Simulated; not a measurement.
# Nd4Pd4P4, BLYP: a self-consistent calculation at fixed positions

Program: an electronic-structure code (development build), plane waves with its own PAW datasets. The cell is strained, with displaced atoms. It was generated, and needn't be a real material.

## Input

Lengths are in Å, energies in eV and positions fractional. Keys for the starting density, mixing and convergence are left out.

```yaml
crystal:
  lattice:
    - [6.26575, 3.725029, 0.056834]
    - [-2.089293, 3.726257, 0.089043]
    - [-0.029303, 0.170163, 7.784705]
  atoms:
    - { symbol: Nd, position: [0.98462, 0.033223, 0.50098] }
    - { symbol: Nd, position: [0.504002, 0.477476, 0.494364] }
    - { symbol: Nd, position: [0.999888, 0.969657, 0.00591] }
    - { symbol: Nd, position: [0.519067, 0.493213, 0.002658] }
    - { symbol: Pd, position: [0.344686, 0.010284, 0.757161] }
    - { symbol: Pd, position: [0.823291, 0.504416, 0.766962] }
    - { symbol: Pd, position: [0.160759, 0.523433, 0.221455] }
    - { symbol: Pd, position: [0.68622, 0.956933, 0.273111] }
    - { symbol: P, position: [0.17824, 0.50337, 0.750132] }
    - { symbol: P, position: [0.660508, 0.013593, 0.750071] }
    - { symbol: P, position: [0.34074, 0.981871, 0.225597] }
    - { symbol: P, position: [0.822508, 0.508574, 0.260761] }
kpoints:
  mp_grid: { grid: [3, 4, 3], shift: [0.5, 0.0, 0.5] }
magnetization:
  spin_polarized: false
scf:
  occupations: { method: fermi_dirac }
  lower_state_search: "off"
hamiltonian:
  pseudopotentials: { kind: paw }
  xc: blyp
basis:
  ecutwfc: 420
```

## Result

- Free energy: -60399.8486 eV per cell, -5033.3207 eV per atom (its zero depends on the PAW datasets)
- Energy extrapolated to zero smearing: -60398.7681 eV per cell
- Valence electrons: 148
- k-points at the start of the run: 19
- Spin: not polarised

Electrons near each atom are the smooth valence density's integral over a sphere (radii in Å: Nd 1.40, Pd 1.40, P 1.39). The spheres may overlap, only waves up to 11 Å⁻¹ are summed, and the values aren't ionic charges.

| Atom | Electrons |
|---|---|
| Nd 1 | 11.54 |
| Nd 2 | 11.56 |
| Nd 3 | 11.58 |
| Nd 4 | 11.58 |
| Pd 5 | 17.57 |
| Pd 6 | 17.50 |
| Pd 7 | 17.50 |
| Pd 8 | 17.70 |
| P 9 | 4.65 |
| P 10 | 4.87 |
| P 11 | 4.67 |
| P 12 | 5.05 |

Long-wave Fourier components of the smooth valence density, as its integral over the cell times exp(-iG·r), in electrons:

| h k l | d, Å | Re | Im |
|---|---|---|---|
| 0 0 1 | 7.779 | 3.50 | -0.61 |
| 1 0 0 | 7.287 | -0.39 | 5.26 |
| 1 0 1 | 5.357 | 3.07 | -8.06 |
| 1 0 -1 | 5.279 | 1.71 | -0.49 |
| 0 1 0 | 4.268 | -0.71 | 3.90 |
| 0 0 2 | 3.889 | -29.9 | 2.36 |
| 0 1 1 | 3.809 | 2.16 | 4.59 |
| 1 1 0 | 3.723 | -0.42 | 1.39 |
| 0 1 -1 | 3.678 | -11.2 | 3.45 |
| 1 -1 0 | 3.643 | 3.52 | -2.07 |
| 2 0 0 | 3.643 | -1.48 | 0.70 |
| 1 0 2 | 3.452 | -9.23 | -3.70 |
| 1 1 1 | 3.417 | 33.6 | -1.78 |
| 1 0 -2 | 3.410 | 9.94 | 3.65 |

This state isn't known to be the ground state.
